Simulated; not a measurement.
# TbPb3, a composed functional: a self-consistent calculation at fixed positions

Program: an electronic-structure code (development build), plane waves with its own PAW datasets. The cell matches entry 1522522 of the Crystallography Open Database, at 0.979 times its volume per atom.

## Input

Lengths are in Å, energies in eV and positions fractional. Keys for the starting density, mixing and convergence are left out.

```yaml
crystal:
  lattice:
    - [4.77932, 0.0, 0.0]
    - [0.0, 4.77932, 0.0]
    - [0.0, 0.0, 4.77932]
  atoms:
    - { symbol: Tb, position: [0.0, 0.0, 0.0] }
    - { symbol: Pb, position: [0.0, 0.5, 0.5] }
    - { symbol: Pb, position: [0.5, 0.0, 0.5] }
    - { symbol: Pb, position: [0.5, 0.5, 0.0] }
kpoints:
  mp_grid: { grid: [4, 4, 4], shift: [0.5, 0.5, 0.5] }
magnetization:
  spin_polarized: false
scf:
  occupations: { method: fermi_dirac }
  lower_state_search: standard
hamiltonian:
  pseudopotentials: { kind: paw }
  xc: { exchange: r2scan, correlation: pbesol }
basis:
  ecutwfc: 500
```

## Result

- Free energy: -45770.8424 eV per cell, -11442.7106 eV per atom (its zero depends on the PAW datasets)
- Energy extrapolated to zero smearing: -45770.7610 eV per cell
- Valence electrons: 61
- k-points at the start of the run: 32 (the crystal's symmetry wasn't imposed)
- Spin: not polarised

Electrons near each atom are the smooth valence density's integral over a sphere (radii in Å: Tb 1.40, Pb 1.40). The spheres may overlap, only waves up to 11 Å⁻¹ are summed, and the values aren't ionic charges.

| Atom | Electrons |
|---|---|
| Tb 1 | 16.79 |
| Pb 2 | 12.10 |
| Pb 3 | 12.10 |
| Pb 4 | 12.10 |

Long-wave Fourier components of the smooth valence density, as its integral over the cell times exp(-iG·r), in electrons:

| h k l | d, Å | Re | Im |
|---|---|---|---|
| 0 0 1 | 4.779 | 4.45 | 0.00 |
| 0 1 0 | 4.779 | 4.45 | 0.00 |
| 1 0 0 | 4.779 | 4.45 | 0.00 |
| 0 1 1 | 3.380 | 4.10 | 0.00 |
| 0 1 -1 | 3.380 | 4.10 | 0.00 |
| 1 0 1 | 3.380 | 4.10 | 0.00 |
| 1 0 -1 | 3.380 | 4.10 | 0.00 |
| 1 1 0 | 3.380 | 4.10 | 0.00 |
| 1 -1 0 | 3.380 | 4.10 | 0.00 |
| 1 1 1 | 2.759 | 31.3 | 0.00 |
| 1 1 -1 | 2.759 | 31.3 | 0.00 |
| 1 -1 1 | 2.759 | 31.3 | 0.00 |
| 1 -1 -1 | 2.759 | 31.3 | 0.00 |
| 0 0 2 | 2.390 | 26.4 | 0.00 |

This state isn't known to be the ground state.
